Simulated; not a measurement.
# Sb2Au2Na4, r2SCAN: a self-consistent calculation at fixed positions

Program: an electronic-structure code (development build), plane waves with its own PAW datasets. The cell is disordered. It was generated, and needn't be a real material.

## Input

Lengths are in Å, energies in eV and positions fractional. Keys for the starting density, mixing and convergence are left out.

```yaml
crystal:
  lattice:
    - [5.598605, 0.945813, -0.613881]
    - [-0.077001, 6.38604, -0.017433]
    - [-0.188492, -0.608684, 6.401129]
  atoms:
    - { symbol: Sb, position: [0.046019, 0.321156, 0.332702] }
    - { symbol: Sb, position: [0.668388, 0.236816, 0.985597] }
    - { symbol: Au, position: [0.505098, 0.427834, 0.586444] }
    - { symbol: Au, position: [0.219949, 0.720313, 0.299211] }
    - { symbol: Na, position: [0.679623, 0.74606, 0.110575] }
    - { symbol: Na, position: [0.048747, 0.474681, 0.805973] }
    - { symbol: Na, position: [0.161842, 0.966116, 0.877586] }
    - { symbol: Na, position: [0.62329, 0.886403, 0.617511] }
kpoints:
  mp_grid: { grid: [3, 3, 3], shift: [0.0, 0.0, 0.5] }
magnetization:
  spin_polarized: false
scf:
  occupations: { method: fermi_dirac }
  lower_state_search: "off"
hamiltonian:
  pseudopotentials: { kind: paw }
  xc: r2scan
basis:
  ecutwfc: 500
```

## Result

- Free energy: -45280.6332 eV per cell, -5660.0792 eV per atom (its zero depends on the PAW datasets)
- Energy extrapolated to zero smearing: -45280.5886 eV per cell
- Valence electrons: 104
- k-points at the start of the run: 14
- Spin: not polarised

Electrons near each atom are the smooth valence density's integral over a sphere (radii in Å: Sb 1.40, Au 1.40, Na 1.40). The spheres may overlap, only waves up to 11 Å⁻¹ are summed, and the values aren't ionic charges.

| Atom | Electrons |
|---|---|
| Sb 1 | 12.95 |
| Sb 2 | 13.05 |
| Au 3 | 17.74 |
| Au 4 | 17.75 |
| Na 5 | 8.24 |
| Na 6 | 8.25 |
| Na 7 | 8.22 |
| Na 8 | 8.25 |

Long-wave Fourier components of the smooth valence density, as the integral over the cell of the density times exp(-iG·r), in electrons:

| h k l | d, Å | Re | Im |
|---|---|---|---|
| 0 0 1 | 6.340 | -4.23 | -4.08 |
| 0 1 0 | 6.292 | -17.1 | -1.75 |
| 1 0 0 | 5.588 | -4.86 | -4.63 |
| 0 1 -1 | 4.645 | 3.15 | -4.45 |
| 1 0 -1 | 4.514 | 18.9 | 24.5 |
| 1 1 0 | 4.507 | 13.5 | 2.43 |
| 0 1 1 | 4.307 | 25.3 | -0.23 |
| 1 1 -1 | 4.000 | 4.14 | 0.10 |
| 1 0 1 | 3.931 | -2.45 | -0.84 |
| 1 -1 0 | 3.912 | -11.1 | 6.06 |
| 1 1 1 | 3.416 | -5.82 | -5.44 |
| 1 -1 -1 | 3.407 | -19.4 | -20.3 |
| 1 -1 1 | 3.257 | 1.31 | -0.28 |
| 0 0 2 | 3.170 | -2.90 | 3.48 |

This state isn't known to be the ground state.
